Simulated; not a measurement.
# K2SnCl6, PBE: a self-consistent calculation at fixed positions

Program: an electronic-structure code (development build), plane waves with its own PAW datasets. The cell is strained, with displaced atoms. It was generated, and needn't be a real material.

## Input

Lengths are in Å, energies in eV and positions fractional. Keys for the starting density, mixing and convergence are left out.

```yaml
crystal:
  lattice:
    - [0.0564, 4.839602, 4.869005]
    - [5.016643, 0.016497, 4.908909]
    - [4.95885, 4.821713, 0.07429]
  atoms:
    - { symbol: K, position: [0.254132, 0.26019, 0.239212] }
    - { symbol: K, position: [0.760466, 0.741526, 0.746251] }
    - { symbol: Sn, position: [0.01092, 0.99322, 0.001191] }
    - { symbol: Cl, position: [0.761915, 0.24191, 0.242258] }
    - { symbol: Cl, position: [0.240778, 0.75354, 0.249891] }
    - { symbol: Cl, position: [0.25442, 0.748069, 0.752284] }
    - { symbol: Cl, position: [0.769587, 0.233422, 0.759751] }
    - { symbol: Cl, position: [0.242054, 0.250997, 0.746253] }
    - { symbol: Cl, position: [0.753575, 0.751662, 0.242909] }
kpoints:
  mp_grid: { grid: [3, 3, 3], shift: [0.0, 0.5, 0.0] }
magnetization:
  spin_polarized: false
scf:
  occupations: { method: fermi_dirac }
  lower_state_search: "off"
hamiltonian:
  pseudopotentials: { kind: paw }
  xc: pbe
basis:
  ecutwfc: 420
```

## Result

- Free energy: -15589.3883 eV per cell, -1732.1543 eV per atom (its zero depends on the PAW datasets)
- Energy extrapolated to zero smearing: -15589.3883 eV per cell
- Valence electrons: 74
- k-points at the start of the run: 14
- Spin: not polarised

Electrons near each atom are the smooth valence density's integral over a sphere (radii in Å: K 1.40, Sn 1.40, Cl 1.28). The spheres may overlap, only waves up to 11 Å⁻¹ are summed, and the values aren't ionic charges.

| Atom | Electrons |
|---|---|
| K 1 | 7.79 |
| K 2 | 7.79 |
| Sn 3 | 12.50 |
| Cl 4 | 6.25 |
| Cl 5 | 6.29 |
| Cl 6 | 6.25 |
| Cl 7 | 6.29 |
| Cl 8 | 6.27 |
| Cl 9 | 6.25 |

Long-wave Fourier components of the smooth valence density, as its integral over the cell times exp(-iG·r), in electrons:

| h k l | d, Å | Re | Im |
|---|---|---|---|
| 1 1 1 | 5.687 | 13.1 | -0.35 |
| 0 1 0 | 5.661 | 11.6 | 0.52 |
| 1 0 0 | 5.602 | 13.5 | -0.80 |
| 0 0 1 | 5.574 | 12.6 | -0.06 |
| 0 1 1 | 4.958 | 8.04 | -0.31 |
| 1 1 0 | 4.851 | 7.95 | 0.24 |
| 1 0 1 | 4.822 | 8.03 | 0.00 |
| 1 2 1 | 3.509 | 11.8 | -0.40 |
| 1 -1 0 | 3.458 | 11.8 | 0.03 |
| 1 1 2 | 3.456 | 11.8 | 1.01 |
| 2 1 1 | 3.432 | 11.8 | -1.94 |
| 1 0 -1 | 3.428 | 11.6 | -0.85 |
| 0 1 -1 | 3.408 | 11.7 | -0.24 |
| 1 2 2 | 2.997 | 7.29 | -0.03 |

This state isn't known to be the ground state.
